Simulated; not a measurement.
# NBiCa3, PBE: a self-consistent calculation at fixed positions

Program: an electronic-structure code (development build), plane waves with its own PAW datasets. The cell is a slab in vacuum. It was generated, and needn't be a real material.

## Input

Lengths are in Å, energies in eV and positions fractional. Keys for the starting density, mixing and convergence are left out.

```yaml
crystal:
  lattice:
    - [4.881379, 0.0, 0.0]
    - [0.078254, -4.961454, 0.0]
    - [0.0, 0.0, 19.50426757]
  atoms:
    - { symbol: "N", position: [0.517209, 0.47329, 0.43520277] }
    - { symbol: Bi, position: [0.981162, 0.990822, 0.56479723] }
    - { symbol: Ca, position: [0.512859, 0.982467, 0.43732878] }
    - { symbol: Ca, position: [0.033166, 0.48751, 0.43963315] }
    - { symbol: Ca, position: [0.487559, 0.483473, 0.56055825] }
kpoints:
  mp_grid: { grid: [4, 4, 1], shift: [0.5, 0.5, 0.0] }
magnetization:
  spin_polarized: false
scf:
  occupations: { method: fermi_dirac }
hamiltonian:
  pseudopotentials: { kind: paw }
  xc: pbe
basis:
  ecutwfc: 420
efield:
  axis: 3
  dipole_correction: true
```

## Result

- Free energy: -18233.9616 eV per cell, -3646.7923 eV per atom (its zero depends on the PAW datasets)
- Energy extrapolated to zero smearing: -18233.9585 eV per cell
- Valence electrons: 50
- k-points at the start of the run: 8
- Spin: not polarised

Electrons near each atom are the smooth valence density's integral over a sphere (radii in Å: N 1.02, Bi 1.40, Ca 1.40). The spheres may overlap, only waves up to 11 Å⁻¹ are summed, and the values aren't ionic charges.

| Atom | Electrons |
|---|---|
| N 1 | 4.66 |
| Bi 2 | 12.91 |
| Ca 3 | 8.48 |
| Ca 4 | 8.52 |
| Ca 5 | 8.41 |

Long-wave Fourier components of the smooth valence density, as its integral over the cell times exp(-iG·r), in electrons:

| h k l | d, Å | Re | Im |
|---|---|---|---|
| 0 0 1 | 19.504 | -45.4 | 0.15 |
| 0 0 2 | 9.752 | 33.1 | -0.10 |
| 0 0 3 | 6.501 | -16.7 | -0.23 |
| 0 1 0 | 4.962 | -0.55 | -0.67 |
| 1 0 0 | 4.881 | -0.80 | 0.33 |
| 0 0 4 | 4.876 | 0.12 | 0.72 |
| 0 1 1 | 4.808 | 0.43 | 4.31 |
| 0 1 -1 | 4.808 | 0.86 | -3.08 |
| 1 0 1 | 4.735 | 0.35 | 3.61 |
| 1 0 -1 | 4.735 | 1.24 | -4.16 |
| 0 1 2 | 4.422 | -0.50 | -6.82 |
| 0 1 -2 | 4.422 | -1.21 | 5.88 |
| 1 0 2 | 4.365 | 0.05 | -6.50 |
| 1 0 -2 | 4.365 | -1.53 | 6.77 |

This state isn't known to be the ground state.
